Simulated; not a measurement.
# Si2Zr2O8, PBE: a self-consistent calculation at fixed positions

Program: an electronic-structure code (development build), plane waves with its own PAW datasets. The cell matches entry 9002559 of the Crystallography Open Database, at 1.036 times its volume per atom.

## Input

Lengths are in Å, energies in eV and positions fractional. Keys for the starting density, mixing and convergence are left out.

```yaml
crystal:
  lattice:
    - [-3.352071, 3.352071, 3.028297]
    - [3.352071, -3.352071, 3.028297]
    - [3.352071, 3.352071, -3.028297]
  atoms:
    - { symbol: Si, position: [0.375, 0.625, 0.75] }
    - { symbol: Si, position: [0.625, 0.375, 0.25] }
    - { symbol: Zr, position: [0.875, 0.125, 0.75] }
    - { symbol: Zr, position: [0.125, 0.875, 0.25] }
    - { symbol: O, position: [0.2627, 0.1963, 0.0664] }
    - { symbol: O, position: [0.1963, 0.6299, 0.9336] }
    - { symbol: O, position: [0.6299, 0.1963, 0.4336] }
    - { symbol: O, position: [0.1963, 0.2627, 0.5664] }
    - { symbol: O, position: [0.7373, 0.8037, 0.9336] }
    - { symbol: O, position: [0.8037, 0.7373, 0.4336] }
    - { symbol: O, position: [0.3701, 0.8037, 0.5664] }
    - { symbol: O, position: [0.8037, 0.3701, 0.0664] }
kpoints:
  mp_grid: { grid: [4, 4, 4], shift: [0.5, 0.5, 0.5] }
magnetization:
  spin_polarized: false
scf:
  occupations: { method: fermi_dirac }
  lower_state_search: "off"
hamiltonian:
  pseudopotentials: { kind: paw }
  xc: pbe
basis:
  ecutwfc: 420
```

## Result

- Free energy: -14196.4160 eV per cell, -1183.0347 eV per atom (its zero depends on the PAW datasets)
- Energy extrapolated to zero smearing: -14196.4160 eV per cell
- Valence electrons: 80
- k-points at the start of the run: 11
- Spin: not polarised

Electrons near each atom are the smooth valence density's integral over a sphere (radii in Å: Si 1.40, Zr 1.40, O 0.95). The spheres may overlap, only waves up to 11 Å⁻¹ are summed, and the values aren't ionic charges.

| Atom | Electrons |
|---|---|
| Si 1 | 7.08 |
| Si 2 | 7.08 |
| Zr 3 | 10.02 |
| Zr 4 | 10.02 |
| O 5 | 5.86 |
| O 6 | 5.86 |
| O 7 | 5.86 |
| O 8 | 5.86 |
| O 9 | 5.86 |
| O 10 | 5.86 |
| O 11 | 5.86 |
| O 12 | 5.86 |

Long-wave Fourier components of the smooth valence density, as its integral over the cell times exp(-iG·r), in electrons:

| h k l | d, Å | Re | Im |
|---|---|---|---|
| 0 1 0 | 4.494 | 7.61 | 0.00 |
| 1 0 -1 | 4.494 | 7.61 | 0.00 |
| 0 1 -1 | 4.494 | -7.61 | 0.00 |
| 1 0 0 | 4.494 | 7.61 | 0.00 |
| 1 -1 -1 | 3.352 | 21.6 | 0.00 |
| 1 -1 1 | 3.352 | -21.6 | 0.00 |
| 1 -2 0 | 2.687 | 3.87 | 0.00 |
| 0 1 1 | 2.687 | -3.87 | 0.00 |
| 1 0 -2 | 2.687 | 3.87 | 0.00 |
| 1 -2 1 | 2.687 | 3.87 | 0.00 |
| 2 -1 0 | 2.687 | 3.87 | 0.00 |
| 2 -1 -1 | 2.687 | -3.87 | 0.00 |
| 0 1 -2 | 2.687 | 3.87 | 0.00 |
| 1 0 1 | 2.687 | 3.87 | 0.00 |

This state isn't known to be the ground state.
